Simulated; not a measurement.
# O12Ni2Sr3CaMo2, BLYP: a self-consistent calculation at fixed positions

Program: an electronic-structure code (development build), plane waves with its own PAW datasets. The cell is a crystal's, with a point defect. It was generated, and needn't be a real material.

## Input

Lengths are in Å, energies in eV and positions fractional. Keys for the starting density, mixing and convergence are left out.

```yaml
crystal:
  lattice:
    - [-3.901425, -0.011868, 3.897735]
    - [3.934423, 0.027936, 3.930733]
    - [0.039804, 7.911906, 0.016069]
  atoms:
    - { symbol: O, position: [0.236663, 0.750517, 0.507357] }
    - { symbol: O, position: [0.765559, 0.271289, 0.993986] }
    - { symbol: O, position: [0.989945, 0.010336, 0.250507] }
    - { symbol: O, position: [0.515579, 0.479892, 0.747998] }
    - { symbol: O, position: [0.250416, 0.742905, 0.987606] }
    - { symbol: O, position: [0.790077, 0.238462, 0.47577] }
    - { symbol: O, position: [0.000133, 0.973084, 0.764864] }
    - { symbol: O, position: [0.510575, 0.509881, 0.252815] }
    - { symbol: O, position: [0.228781, 0.248103, 0.980522] }
    - { symbol: O, position: [0.735563, 0.755628, 0.513301] }
    - { symbol: O, position: [0.235469, 0.265413, 0.48125] }
    - { symbol: O, position: [0.730754, 0.767267, 0.998166] }
    - { symbol: Ni, position: [0.999527, 0.01975, 0.512811] }
    - { symbol: Ni, position: [0.50954, 0.518291, 0.011673] }
    - { symbol: Sr, position: [0.030373, 0.502013, 0.242982] }
    - { symbol: Sr, position: [0.499626, 0.015914, 0.76426] }
    - { symbol: Ca, position: [0.005289, 0.511595, 0.755118] }
    - { symbol: Sr, position: [0.505313, 0.987971, 0.248336] }
    - { symbol: Mo, position: [0.987925, 0.01571, 0.996935] }
    - { symbol: Mo, position: [0.509668, 0.494071, 0.506669] }
kpoints:
  mp_grid: { grid: [3, 3, 3], shift: [0.5, 0.0, 0.0] }
magnetization:
  spin_polarized: false
scf:
  occupations: { method: fermi_dirac }
  lower_state_search: "off"
hamiltonian:
  pseudopotentials: { kind: paw }
  xc: blyp
basis:
  ecutwfc: 420
```

## Result

- Free energy: -40972.5667 eV per cell, -2048.6283 eV per atom (its zero depends on the PAW datasets)
- Energy extrapolated to zero smearing: -40972.4059 eV per cell
- Valence electrons: 176
- k-points at the start of the run: 14
- Spin: not polarised

Electrons near each atom are the smooth valence density's integral over a sphere (radii in Å: O 0.95, Ni 1.38, Sr 1.40, Ca 1.40, Mo 1.40). The spheres may overlap, only waves up to 11 Å⁻¹ are summed, and the values aren't ionic charges.

| Atom | Electrons |
|---|---|
| O 1 | 5.66 |
| O 2 | 5.76 |
| O 3 | 5.68 |
| O 4 | 5.71 |
| O 5 | 5.71 |
| O 6 | 5.75 |
| O 7 | 5.77 |
| O 8 | 5.72 |
| O 9 | 5.76 |
| O 10 | 5.70 |
| O 11 | 5.72 |
| O 12 | 5.76 |
| Ni 13 | 18.65 |
| Ni 14 | 18.36 |
| Sr 15 | 8.05 |
| Sr 16 | 8.05 |
| Ca 17 | 8.33 |
| Sr 18 | 8.03 |
| Mo 19 | 13.72 |
| Mo 20 | 13.20 |

Long-wave Fourier components of the smooth valence density, as its integral over the cell times exp(-iG·r), in electrons:

| h k l | d, Å | Re | Im |
|---|---|---|---|
| 0 0 1 | 7.912 | 1.95 | 1.65 |
| 0 1 0 | 5.561 | -0.83 | -0.80 |
| 1 0 0 | 5.515 | 2.81 | 2.12 |
| 0 1 1 | 4.571 | -10.9 | 4.59 |
| 1 0 -1 | 4.533 | -11.5 | -1.47 |
| 0 1 -1 | 4.528 | -9.04 | 1.58 |
| 1 0 1 | 4.515 | -11.1 | 3.83 |
| 0 0 2 | 3.956 | 43.5 | 0.89 |
| 1 -1 0 | 3.918 | 43.8 | 7.55 |
| 1 1 0 | 3.914 | 43.8 | -4.72 |
| 1 -1 -1 | 3.525 | -6.08 | 0.43 |
| 1 1 1 | 3.514 | -2.73 | -2.23 |
| 1 1 -1 | 3.503 | 1.23 | -0.82 |
| 1 -1 1 | 3.497 | 4.11 | 0.34 |

This state isn't known to be the ground state.
